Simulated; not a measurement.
# SrOTe, PBE: a self-consistent calculation at fixed positions

Program: an electronic-structure code (development build), plane waves with its own PAW datasets. The system is an isolated atom, molecule or cluster in a periodic box.

## Input

Lengths are in Å, energies in eV and positions fractional. Keys for the starting density, mixing and convergence are left out.

```yaml
crystal:
  lattice:
    - [13.215592, 0.0, 0.0]
    - [0.0, 13.515421, 0.0]
    - [0.0, 0.0, 11.657936]
  atoms:
    - { symbol: Sr, position: [0.583129291, 0.407622757, 0.472570222] }
    - { symbol: O, position: [0.555278864, 0.591317037, 0.527429778] }
    - { symbol: Te, position: [0.416870709, 0.592377243, 0.494771106] }
kpoints:
  mp_grid: { grid: [1, 1, 1], shift: [0.0, 0.0, 0.0] }
magnetization:
  spin_polarized: false
scf:
  occupations: { method: fermi_dirac }
  lower_state_search: "off"
hamiltonian:
  pseudopotentials: { kind: paw }
  xc: pbe
basis:
  ecutwfc: 420
```

## Result

- Free energy: -11089.0984 eV per cell, -3696.3661 eV per atom (its zero depends on the PAW datasets)
- Energy extrapolated to zero smearing: -11088.9775 eV per cell
- Valence electrons: 32
- k-points at the start of the run: 1
- Spin: not polarised

Electrons near each atom are the smooth valence density's integral over a sphere (radii in Å: Sr 1.40, O 0.95, Te 1.40). The spheres may overlap, only waves up to 11 Å⁻¹ are summed, and the values aren't ionic charges.

| Atom | Electrons |
|---|---|
| Sr 1 | 7.94 |
| O 2 | 5.63 |
| Te 3 | 14.28 |

Long-wave Fourier components of the smooth valence density, as its integral over the cell times exp(-iG·r), in electrons:

| h k l | d, Å | Re | Im |
|---|---|---|---|
| 0 1 0 | 13.515 | -25.9 | 7.04 |
| 1 0 0 | 13.216 | -27.2 | -1.28 |
| 0 0 1 | 11.658 | -30.3 | -0.97 |
| 1 1 0 | 9.449 | 27.3 | -5.18 |
| 1 -1 0 | 9.449 | 16.8 | 7.33 |
| 0 1 1 | 8.828 | 23.4 | -6.11 |
| 0 1 -1 | 8.828 | 25.6 | -7.62 |
| 1 0 1 | 8.742 | 25.9 | 2.03 |
| 1 0 -1 | 8.742 | 25.7 | 0.57 |
| 1 1 1 | 7.341 | -25.1 | 3.73 |
| 1 1 -1 | 7.341 | -26.8 | 6.28 |
| 1 -1 1 | 7.341 | -17.0 | -7.02 |
| 1 -1 -1 | 7.341 | -14.9 | -7.30 |
| 0 2 0 | 6.758 | 11.3 | -11.1 |

This state isn't known to be the ground state.
